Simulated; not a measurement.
# Pt3Ho3Si3, PBE: a self-consistent calculation at fixed positions

Program: an electronic-structure code (development build), plane waves with its own PAW datasets. The cell is a known structure type with other elements put in, at an estimated volume. It was generated, and needn't be a real material.

## Input

Lengths are in Å, energies in eV and positions fractional. Keys for the starting density, mixing and convergence are left out.

```yaml
crystal:
  lattice:
    - [7.012247, 0.0, 0.0]
    - [-3.506124, 6.072788, 0.0]
    - [0.0, 0.0, 3.749066]
  atoms:
    - { symbol: Pt, position: [0.3333, 0.6667, 0.0] }
    - { symbol: Pt, position: [0.6667, 0.3333, 0.0] }
    - { symbol: Ho, position: [0.605, 0.0, 0.5] }
    - { symbol: Ho, position: [0.395, 0.395, 0.5] }
    - { symbol: Ho, position: [0.0, 0.605, 0.5] }
    - { symbol: Pt, position: [0.0, 0.0, 0.5] }
    - { symbol: Si, position: [0.265, 0.0, 0.0] }
    - { symbol: Si, position: [0.735, 0.735, 0.0] }
    - { symbol: Si, position: [0.0, 0.265, 0.0] }
kpoints:
  mp_grid: { grid: [3, 3, 5], shift: [0.0, 0.0, 0.5] }
magnetization:
  spin_polarized: false
scf:
  occupations: { method: fermi_dirac, width: 0.0611 }
  lower_state_search: "off"
hamiltonian:
  pseudopotentials: { kind: paw }
  xc: pbe
basis:
  ecutwfc: 420
```

## Result

- Free energy: -73435.0448 eV per cell, -8159.4494 eV per atom (its zero depends on the PAW datasets)
- Energy extrapolated to zero smearing: -73434.5580 eV per cell
- Valence electrons: 129
- k-points at the start of the run: 12
- Spin: not polarised

Electrons near each atom are the smooth valence density's integral over a sphere (radii in Å: Pt 1.40, Ho 1.40, Si 1.40). The spheres may overlap, only waves up to 11 Å⁻¹ are summed, and the values aren't ionic charges.

| Atom | Electrons |
|---|---|
| Pt 1 | 17.21 |
| Pt 2 | 17.21 |
| Ho 3 | 19.19 |
| Ho 4 | 19.19 |
| Ho 5 | 19.19 |
| Pt 6 | 17.23 |
| Si 7 | 3.40 |
| Si 8 | 3.41 |
| Si 9 | 3.40 |

Long-wave Fourier components of the smooth valence density, as its integral over the cell times exp(-iG·r), in electrons:

| h k l | d, Å | Re | Im |
|---|---|---|---|
| 0 1 0 | 6.073 | -8.35 | 0.00 |
| 1 0 0 | 6.073 | -8.35 | 0.00 |
| 1 -1 0 | 6.073 | -8.36 | 0.00 |
| 0 0 1 | 3.749 | -28.3 | 0.00 |
| 1 1 0 | 3.506 | 15.2 | 29.6 |
| 1 -2 0 | 3.506 | 15.2 | 29.6 |
| 2 -1 0 | 3.506 | 15.2 | -29.6 |
| 0 1 1 | 3.190 | -13.8 | 0.00 |
| 0 1 -1 | 3.190 | -13.8 | 0.00 |
| 1 0 1 | 3.190 | -13.8 | 0.00 |
| 1 0 -1 | 3.190 | -13.8 | 0.00 |
| 1 -1 1 | 3.190 | -13.8 | 0.00 |
| 1 -1 -1 | 3.190 | -13.8 | 0.00 |
| 0 2 0 | 3.036 | 19.4 | 0.00 |

This state isn't known to be the ground state.
